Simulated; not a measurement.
# BaIrO3, HSE06: a self-consistent calculation at fixed positions

Program: an electronic-structure code (development build), plane waves with its own PAW datasets. The cell is strained, with displaced atoms. It was generated, and needn't be a real material.

## Input

Lengths are in Å, energies in eV and positions fractional. Keys for the starting density, mixing and convergence are left out.

```yaml
crystal:
  lattice:
    - [4.199544, -0.003593, -0.00342]
    - [-0.003593, 4.203328, 0.001831]
    - [-0.00342, 0.001831, 4.187935]
  atoms:
    - { symbol: Ba, position: [0.490722, 0.50381, 0.494921] }
    - { symbol: Ir, position: [0.018564, 0.010566, 0.002885] }
    - { symbol: O, position: [0.994997, 0.503196, 0.995412] }
    - { symbol: O, position: [0.502733, 0.993538, 0.001001] }
    - { symbol: O, position: [0.00166, 0.00437, 0.499798] }
kpoints:
  mp_grid: { grid: [3, 3, 3], shift: [0, 0, 0] }
magnetization:
  spin_polarized: false
scf:
  occupations: { method: gaussian, width: 0.0556 }
hamiltonian:
  pseudopotentials: { kind: paw }
  xc: hse06
basis:
  ecutwfc: 420
```

## Result

The hybrid ran on the mesh above. Its free energy and density were then corrected to a 4×4×4 mesh, by adding the change that a PBE run showed between the two meshes.

- Free energy: -19591.8461 eV per cell, -3918.3692 eV per atom (its zero depends on the PAW datasets)
- Valence electrons: 45
- k-points at the start of the run: 14
- Spin: not polarised

Electrons near each atom are the smooth valence density's integral over a sphere (radii in Å: Ba 1.40, Ir 1.40, O 0.95). The spheres may overlap, only waves up to 11 Å⁻¹ are summed, and the values aren't ionic charges.

| Atom | Electrons |
|---|---|
| Ba 1 | 7.33 |
| Ir 2 | 15.79 |
| O 3 | 5.65 |
| O 4 | 5.65 |
| O 5 | 5.65 |

Long-wave Fourier components of the smooth valence density, as its integral over the cell times exp(-iG·r), in electrons:

| h k l | d, Å | Re | Im |
|---|---|---|---|
| 0 1 0 | 4.203 | 12.1 | -0.51 |
| 1 0 0 | 4.199 | 12.1 | -1.57 |
| 0 0 1 | 4.188 | 12.2 | -0.29 |
| 1 -1 0 | 2.973 | 8.48 | -0.12 |
| 1 1 0 | 2.968 | 8.24 | -2.00 |
| 0 1 1 | 2.968 | 8.39 | -0.57 |
| 1 0 -1 | 2.968 | 8.43 | -0.76 |
| 0 1 -1 | 2.965 | 8.43 | -0.09 |
| 1 0 1 | 2.963 | 8.29 | -0.58 |
| 1 -1 -1 | 2.426 | -5.75 | -0.31 |
| 1 -1 1 | 2.422 | -5.72 | -0.92 |
| 1 1 -1 | 2.422 | -5.84 | -1.22 |
| 1 1 1 | 2.421 | -5.88 | -1.82 |
| 0 2 0 | 2.102 | 16.8 | -0.91 |

This state isn't known to be the ground state.
